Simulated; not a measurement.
# HfF6Rb2, PBE: a self-consistent calculation at fixed positions

Program: an electronic-structure code (development build), plane waves with its own PAW datasets. The cell is strained, with displaced atoms. It was generated, and needn't be a real material.

## Input

Lengths are in Å, energies in eV and positions fractional. Keys for the starting density, mixing and convergence are left out.

```yaml
crystal:
  lattice:
    - [6.346096, 0.078341, -0.059463]
    - [-3.105203, 5.220913, -0.050643]
    - [-0.046677, -0.072852, 4.887957]
  atoms:
    - { symbol: Hf, position: [0.989222, 0.008212, 0.974279] }
    - { symbol: F, position: [0.166636, 0.845105, 0.196854] }
    - { symbol: F, position: [0.17089, 0.346487, 0.196593] }
    - { symbol: F, position: [0.675727, 0.8488, 0.223033] }
    - { symbol: F, position: [0.834323, 0.193295, 0.797669] }
    - { symbol: F, position: [0.363034, 0.194295, 0.804859] }
    - { symbol: F, position: [0.846336, 0.713489, 0.796905] }
    - { symbol: Rb, position: [0.353272, 0.653528, 0.706227] }
    - { symbol: Rb, position: [0.661705, 0.356683, 0.288262] }
kpoints:
  mp_grid: { grid: [4, 4, 4], shift: [0.5, 0.5, 0.5] }
magnetization:
  spin_polarized: false
scf:
  occupations: { method: gaussian, width: 0.156 }
  lower_state_search: "off"
hamiltonian:
  pseudopotentials: { kind: paw }
  xc: pbe
basis:
  ecutwfc: 420
```

## Result

- Free energy: -27118.8314 eV per cell, -3013.2035 eV per atom (its zero depends on the PAW datasets)
- Energy extrapolated to zero smearing: -27118.8314 eV per cell
- Valence electrons: 86
- k-points at the start of the run: 32
- Spin: not polarised

Electrons near each atom are the smooth valence density's integral over a sphere (radii in Å: Hf 1.40, F 0.96, Rb 1.40). The spheres may overlap, only waves up to 11 Å⁻¹ are summed, and the values aren't ionic charges.

| Atom | Electrons |
|---|---|
| Hf 1 | 24.65 |
| F 2 | 6.69 |
| F 3 | 6.72 |
| F 4 | 6.69 |
| F 5 | 6.72 |
| F 6 | 6.68 |
| F 7 | 6.89 |
| Rb 8 | 7.45 |
| Rb 9 | 7.45 |

Long-wave Fourier components of the smooth valence density, as its integral over the cell times exp(-iG·r), in electrons:

| h k l | d, Å | Re | Im |
|---|---|---|---|
| 1 0 0 | 5.492 | 20.7 | 2.23 |
| 1 -1 0 | 5.373 | 24.1 | 2.96 |
| 0 1 0 | 5.257 | 20.8 | -1.52 |
| 0 0 1 | 4.886 | 29.4 | 3.11 |
| 1 0 -1 | 3.709 | 24.6 | -2.04 |
| 0 1 -1 | 3.633 | 19.8 | -4.83 |
| 1 -1 -1 | 3.615 | 21.0 | -2.04 |
| 1 -1 1 | 3.614 | 21.3 | 4.63 |
| 1 0 1 | 3.595 | 20.3 | 2.42 |
| 0 1 1 | 3.527 | 23.9 | 0.39 |
| 2 -1 0 | 3.172 | 14.9 | 3.63 |
| 1 1 0 | 3.100 | 15.8 | 3.75 |
| 1 -2 0 | 3.036 | 15.1 | -1.33 |
| 2 0 0 | 2.746 | -0.32 | 4.00 |

This state isn't known to be the ground state.
